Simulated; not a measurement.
# Ho4Li4, r2SCAN: a self-consistent calculation at fixed positions

Program: an electronic-structure code (development build), plane waves with its own PAW datasets. The cell is a known structure type with other elements put in, at an estimated volume. It was generated, and needn't be a real material.

## Input

Lengths are in Å, energies in eV and positions fractional. Keys for the starting density, mixing and convergence are left out.

```yaml
crystal:
  lattice:
    - [0.0, 3.37372756, 3.37372756]
    - [3.37372756, 0.0, 3.37372756]
    - [6.74745513, 6.74745513, 0.0]
  atoms:
    - { symbol: Ho, position: [0.0, 0.0, 0.0], spin: 4.0 }
    - { symbol: Ho, position: [0.0, 0.0, 0.5], spin: -4.0 }
    - { symbol: Ho, position: [0.25, 0.25, 0.125], spin: 4.0 }
    - { symbol: Ho, position: [0.25, 0.25, 0.625], spin: -4.0 }
    - { symbol: Li, position: [0.5, 0.5, 0.25] }
    - { symbol: Li, position: [0.5, 0.5, 0.75] }
    - { symbol: Li, position: [0.75, 0.75, 0.375] }
    - { symbol: Li, position: [0.75, 0.75, 0.875] }
kpoints:
  mp_grid: { grid: [5, 5, 3], shift: [0.0, 0.0, 0.0] }
magnetization:
  spin_polarized: true
scf:
  occupations: { method: methfessel_paxton, width: 0.0661 }
hamiltonian:
  pseudopotentials: { kind: paw }
  xc: r2scan
basis:
  ecutwfc: 500
```

## Result

- Free energy: -46144.7412 eV per cell, -5768.0927 eV per atom (its zero depends on the PAW datasets)
- Energy extrapolated to zero smearing: -46144.7404 eV per cell
- Valence electrons: 96
- k-points at the start of the run: 38 (the crystal's symmetry wasn't imposed)
- Spin: collinear
- Total spin moment of the cell: about 0.0 μB

Electrons near each atom are the smooth valence density's integral over a sphere (radii in Å: Ho 1.40, Li 1.40). The spheres may overlap, only waves up to 11 Å⁻¹ are summed, and the values aren't ionic charges. The spin moments are the program's own, from other spheres that don't overlap.

| Atom | Electrons | Spin moment, μB |
|---|---|---|
| Ho 1 | 19.08 | 3.75 |
| Ho 2 | 19.08 | -3.75 |
| Ho 3 | 19.08 | 3.75 |
| Ho 4 | 19.08 | -3.76 |
| Li 5 | 2.92 | -0.01 |
| Li 6 | 2.92 | 0.01 |
| Li 7 | 2.92 | 0.00 |
| Li 8 | 2.92 | -0.01 |

Long-wave Fourier components of the smooth valence density, as its integral over the cell times exp(-iG·r), in electrons:

| h k l | d, Å | Re | Im |
|---|---|---|---|
| 0 0 2 | 3.896 | 26.9 | -26.9 |
| 1 1 2 | 3.896 | 26.9 | 26.9 |
| 0 1 0 | 3.896 | 26.9 | -26.9 |
| 1 0 0 | 3.896 | 26.9 | -26.9 |
| 1 1 4 | 2.386 | 51.4 | 0.00 |
| 0 1 -2 | 2.386 | 51.3 | 0.00 |
| 1 0 -2 | 2.386 | 51.3 | 0.00 |
| 1 2 2 | 2.386 | 51.4 | 0.00 |
| 1 -1 0 | 2.386 | 51.4 | 0.00 |
| 2 1 2 | 2.386 | 51.4 | 0.00 |
| 2 2 3 | 2.058 | -0.01 | 0.02 |
| 2 0 1 | 2.058 | 0.01 | 0.02 |
| 0 1 4 | 2.034 | 16.2 | 16.2 |
| 1 0 4 | 2.034 | 16.2 | 16.2 |

This state isn't known to be the ground state. An open f shell has many self-consistent states, and a run often ends in a higher one.
